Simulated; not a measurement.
# MnO, PBE0: a self-consistent calculation at fixed positions

Program: an electronic-structure code (development build), plane waves with its own PAW datasets. The cell is strained, with displaced atoms. It was generated, and needn't be a real material.

## Input

Lengths are in Å, energies in eV and positions fractional. Keys for the starting density, mixing and convergence are left out.

```yaml
crystal:
  lattice:
    - [0.050087, 2.126302, 2.232697]
    - [2.222462, 0.035043, 2.247741]
    - [2.261146, 2.180029, -0.00364]
  atoms:
    - { symbol: Mn, position: [0.009416, 0.015636, 0.005037], spin: 4.5 }
    - { symbol: O, position: [0.512083, 0.513461, 0.480841] }
kpoints:
  mp_grid: { grid: [4, 4, 4], shift: [0, 0, 0] }
magnetization:
  spin_polarized: true
scf:
  occupations: { method: cold, width: 0.0296 }
hamiltonian:
  pseudopotentials: { kind: paw }
  xc: pbe0
basis:
  ecutwfc: 420
```

## Result

The hybrid ran on the mesh above. Its free energy and density were then corrected to a 7×7×7 mesh, by adding the change that a PBE run showed between the two meshes.

- Free energy: -4466.6065 eV per cell, -2233.3032 eV per atom (its zero depends on the PAW datasets)
- Valence electrons: 21
- k-points at the start of the run: 36
- Spin: collinear
- Total spin moment of the cell: about 5.0 μB

Electrons near each atom are the smooth valence density's integral over a sphere (radii in Å: Mn 1.40, O 0.95). The spheres may overlap, only waves up to 11 Å⁻¹ are summed, and the values aren't ionic charges. The spin moments are the program's own, from other spheres that don't overlap.

| Atom | Electrons | Spin moment, μB |
|---|---|---|
| Mn 1 | 14.26 | 4.17 |
| O 2 | 5.75 | 0.23 |

Long-wave Fourier components of the smooth valence density, as its integral over the cell times exp(-iG·r), in electrons:

| h k l | d, Å | Re | Im |
|---|---|---|---|
| 0 0 1 | 2.575 | 5.38 | -0.79 |
| 1 1 1 | 2.568 | 5.18 | -1.61 |
| 0 1 0 | 2.512 | 5.26 | -0.57 |
| 1 0 0 | 2.490 | 5.26 | -0.25 |
| 1 1 0 | 2.242 | 11.9 | -1.89 |
| 0 1 1 | 2.215 | 11.8 | -0.96 |
| 1 0 1 | 2.134 | 11.4 | -0.59 |
| 1 2 1 | 1.580 | 7.50 | -1.88 |
| 1 0 -1 | 1.572 | 7.64 | -0.54 |
| 1 1 2 | 1.569 | 7.51 | -1.09 |
| 0 1 -1 | 1.553 | 7.47 | -0.76 |
| 2 1 1 | 1.539 | 7.23 | -1.58 |
| 1 -1 0 | 1.507 | 7.14 | 0.23 |
| 1 1 -1 | 1.351 | 3.13 | -0.18 |

This state isn't known to be the ground state.
